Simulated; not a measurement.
# I2O7CK2, r2SCAN: a self-consistent calculation at fixed positions

Program: an electronic-structure code (development build), plane waves with its own PAW datasets. The cell is a crystal's, with a point defect. It was generated, and needn't be a real material.

## Input

Lengths are in Å, energies in eV and positions fractional. Keys for the starting density, mixing and convergence are left out.

```yaml
crystal:
  lattice:
    - [-0.045286, 5.738231, 0.073719]
    - [5.747584, -0.045286, 0.109288]
    - [2.731141, 2.765523, -6.224242]
  atoms:
    - { symbol: I, position: [0.491953, 0.524393, 0.01371] }
    - { symbol: I, position: [0.214067, 0.743167, 0.491993] }
    - { symbol: O, position: [0.284128, 0.356242, 0.635936] }
    - { symbol: O, position: [0.109611, 0.354831, 0.123168] }
    - { symbol: O, position: [0.092084, 0.028062, 0.653491] }
    - { symbol: O, position: [0.729328, 0.467621, 0.163289] }
    - { symbol: O, position: [0.477193, 0.870292, 0.896793] }
    - { symbol: O, position: [0.653805, 0.856242, 0.363881] }
    - { symbol: O, position: [0.616046, 0.283712, 0.853923] }
    - { symbol: C, position: [0.009645, 0.785052, 0.360417] }
    - { symbol: K, position: [0.986825, 0.033918, 0.99905] }
    - { symbol: K, position: [0.723322, 0.236672, 0.514156] }
kpoints:
  mp_grid: { grid: [4, 4, 3], shift: [0.0, 0.5, 0.0] }
magnetization:
  spin_polarized: false
scf:
  occupations: { method: gaussian, width: 0.0153 }
  lower_state_search: "off"
hamiltonian:
  pseudopotentials: { kind: paw }
  xc: r2scan
basis:
  ecutwfc: 500
```

## Result

- Free energy: -22347.5750 eV per cell, -1862.2979 eV per atom (its zero depends on the PAW datasets)
- Energy extrapolated to zero smearing: -22347.5742 eV per cell
- Valence electrons: 98
- k-points at the start of the run: 24
- Spin: not polarised

Electrons near each atom are the smooth valence density's integral over a sphere (radii in Å: I 1.40, O 0.95, C 1.06, K 1.40). The spheres may overlap, only waves up to 11 Å⁻¹ are summed, and the values aren't ionic charges.

| Atom | Electrons |
|---|---|
| I 1 | 15.22 |
| I 2 | 15.34 |
| O 3 | 5.37 |
| O 4 | 5.41 |
| O 5 | 5.34 |
| O 6 | 5.47 |
| O 7 | 5.56 |
| O 8 | 5.36 |
| O 9 | 5.44 |
| C 10 | 3.71 |
| K 11 | 7.97 |
| K 12 | 7.93 |

Long-wave Fourier components of the smooth valence density, as its integral over the cell times exp(-iG·r), in electrons:

| h k l | d, Å | Re | Im |
|---|---|---|---|
| 0 0 1 | 6.311 | 1.96 | -0.23 |
| 0 1 0 | 5.305 | -6.35 | 2.41 |
| 1 0 0 | 5.274 | -6.88 | -5.51 |
| 1 0 1 | 5.172 | -6.00 | 5.15 |
| 0 1 1 | 5.154 | -3.52 | -2.88 |
| 1 -1 0 | 4.093 | 4.12 | 2.50 |
| 1 1 1 | 4.026 | -1.90 | -7.75 |
| 1 1 0 | 3.466 | 27.1 | -0.98 |
| 0 1 -1 | 3.458 | -18.4 | -16.5 |
| 1 -1 1 | 3.447 | 23.8 | 6.12 |
| 1 0 -1 | 3.436 | -18.9 | 13.1 |
| 1 -1 -1 | 3.420 | 19.0 | 4.82 |
| 1 0 2 | 3.351 | -14.5 | -18.8 |
| 0 1 2 | 3.334 | -19.0 | 20.7 |

This state isn't known to be the ground state.
